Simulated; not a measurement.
# In2AlTe4, r2SCAN: a self-consistent calculation at fixed positions

Program: an electronic-structure code (development build), plane waves with its own PAW datasets. The cell is a known structure type with other elements put in, at an estimated volume. It was generated, and needn't be a real material.

## Input

Lengths are in Å, energies in eV and positions fractional. Keys for the starting density, mixing and convergence are left out.

```yaml
crystal:
  lattice:
    - [0.0, 6.044796, 0.0]
    - [6.044796, 0.0, 0.0]
    - [3.022398, 3.022398, -6.043819]
  atoms:
    - { symbol: In, position: [0.75, 0.25, 0.5] }
    - { symbol: Al, position: [0.0, 0.0, 0.0] }
    - { symbol: Te, position: [0.365, 0.405, 0.73] }
    - { symbol: Te, position: [0.595, 0.095, 0.27] }
    - { symbol: Te, position: [0.905, 0.865, 0.73] }
    - { symbol: Te, position: [0.135, 0.635, 0.27] }
    - { symbol: In, position: [0.5, 0.5, 0.0] }
kpoints:
  mp_grid: { grid: [4, 4, 3], shift: [0.0, 0.0, 0.0] }
magnetization:
  spin_polarized: false
scf:
  occupations: { method: gaussian, width: 0.0366 }
  lower_state_search: "off"
hamiltonian:
  pseudopotentials: { kind: paw }
  xc: r2scan
basis:
  ecutwfc: 500
```

## Result

- Free energy: -39745.0802 eV per cell, -5677.8686 eV per atom (its zero depends on the PAW datasets)
- Energy extrapolated to zero smearing: -39745.0787 eV per cell
- Valence electrons: 93
- k-points at the start of the run: 26
- Spin: not polarised

Electrons near each atom are the smooth valence density's integral over a sphere (radii in Å: In 1.40, Al 1.40, Te 1.40). The spheres may overlap, only waves up to 11 Å⁻¹ are summed, and the values aren't ionic charges.

| Atom | Electrons |
|---|---|
| In 1 | 11.61 |
| Al 2 | 1.95 |
| Te 3 | 14.23 |
| Te 4 | 14.23 |
| Te 5 | 14.23 |
| Te 6 | 14.23 |
| In 7 | 11.63 |

Long-wave Fourier components of the smooth valence density, as its integral over the cell times exp(-iG·r), in electrons:

| h k l | d, Å | Re | Im |
|---|---|---|---|
| 0 0 1 | 6.044 | -4.98 | 0.00 |
| 0 1 0 | 5.407 | -8.90 | -5.59 |
| 0 1 1 | 5.407 | -8.90 | 5.59 |
| 1 0 0 | 5.407 | -8.91 | 5.59 |
| 1 0 1 | 5.407 | -8.90 | -5.59 |
| 1 1 1 | 4.274 | 0.40 | 0.00 |
| 1 -1 0 | 4.274 | 0.40 | 0.00 |
| 1 1 0 | 3.490 | 17.8 | 41.5 |
| 1 1 2 | 3.490 | 17.8 | -41.5 |
| 1 -1 1 | 3.490 | 17.8 | 41.5 |
| 1 -1 -1 | 3.490 | 17.8 | -41.5 |
| 0 1 2 | 3.353 | -7.58 | -11.0 |
| 0 1 -1 | 3.353 | -7.58 | 11.0 |
| 1 0 2 | 3.353 | -7.59 | 11.0 |

This state isn't known to be the ground state.
